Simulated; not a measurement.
# Te4Ca2Ge8, a composed functional: a self-consistent calculation at fixed positions

Program: an electronic-structure code (development build), plane waves with its own PAW datasets. The cell is a known structure type with other elements put in, then strained and with its atoms displaced. It was generated, and needn't be a real material.

## Input

Lengths are in Å, energies in eV and positions fractional. Keys for the starting density, mixing and convergence are left out.

```yaml
crystal:
  lattice:
    - [3.817596, 0.040226, 0.021541]
    - [1.842136, -6.378249, 0.01025]
    - [-0.067878, -0.000991, -11.758537]
  atoms:
    - { symbol: Te, position: [0.365804, 0.276362, 0.922954] }
    - { symbol: Te, position: [0.650115, 0.722568, 0.429049] }
    - { symbol: Te, position: [0.673738, 0.713649, 0.078085] }
    - { symbol: Te, position: [0.334792, 0.292327, 0.577034] }
    - { symbol: Ca, position: [0.134412, 0.781471, 0.732428] }
    - { symbol: Ca, position: [0.859034, 0.227657, 0.248851] }
    - { symbol: Ge, position: [0.302957, 0.413021, 0.375347] }
    - { symbol: Ge, position: [0.725713, 0.573801, 0.873817] }
    - { symbol: Ge, position: [0.720279, 0.572359, 0.628706] }
    - { symbol: Ge, position: [0.25877, 0.420658, 0.122685] }
    - { symbol: Ge, position: [0.983127, 0.996061, 0.996825] }
    - { symbol: Ge, position: [0.001129, 0.984231, 0.501182] }
    - { symbol: Ge, position: [0.467255, 0.086744, 0.745613] }
    - { symbol: Ge, position: [0.508174, 0.921947, 0.249095] }
kpoints:
  mp_grid: { grid: [5, 3, 2], shift: [0.0, 0.0, 0.5] }
magnetization:
  spin_polarized: false
scf:
  occupations: { method: gaussian, width: 0.0229 }
  lower_state_search: "off"
hamiltonian:
  pseudopotentials: { kind: paw }
  xc: { exchange: { pbe: 0.88, slater: 0.12 }, correlation: pbe }
basis:
  ecutwfc: 420
```

## Result

- Free energy: -65677.3931 eV per cell, -4691.2424 eV per atom (its zero depends on the PAW datasets)
- Energy extrapolated to zero smearing: -65677.3911 eV per cell
- Valence electrons: 196
- k-points at the start of the run: 15
- Spin: not polarised

Electrons near each atom are the smooth valence density's integral over a sphere (radii in Å: Te 1.40, Ca 1.40, Ge 1.40). The spheres may overlap, only waves up to 11 Å⁻¹ are summed, and the values aren't ionic charges.

| Atom | Electrons |
|---|---|
| Te 1 | 14.35 |
| Te 2 | 14.34 |
| Te 3 | 14.36 |
| Te 4 | 14.38 |
| Ca 5 | 8.86 |
| Ca 6 | 8.85 |
| Ge 7 | 13.07 |
| Ge 8 | 13.00 |
| Ge 9 | 13.19 |
| Ge 10 | 13.11 |
| Ge 11 | 12.87 |
| Ge 12 | 12.94 |
| Ge 13 | 13.24 |
| Ge 14 | 13.13 |

Long-wave Fourier components of the smooth valence density, as its integral over the cell times exp(-iG·r), in electrons:

| h k l | d, Å | Re | Im |
|---|---|---|---|
| 0 0 1 | 11.758 | -1.33 | 1.19 |
| 0 1 0 | 6.397 | -5.87 | -0.42 |
| 0 0 2 | 5.879 | 14.5 | -3.16 |
| 0 1 -1 | 5.619 | -3.68 | -1.19 |
| 0 1 1 | 5.619 | 3.31 | -2.53 |
| 0 1 -2 | 4.329 | -7.34 | 1.13 |
| 0 1 2 | 4.329 | -2.66 | 3.58 |
| 0 0 3 | 3.919 | 1.98 | 0.38 |
| 1 0 0 | 3.679 | -23.2 | 0.85 |
| 1 1 0 | 3.637 | -30.3 | 2.28 |
| 1 0 -1 | 3.522 | 2.65 | 2.94 |
| 1 0 1 | 3.500 | 0.91 | 3.19 |
| 1 1 -1 | 3.485 | -2.21 | 0.03 |
| 1 1 1 | 3.464 | -2.07 | 1.53 |

This state isn't known to be the ground state.
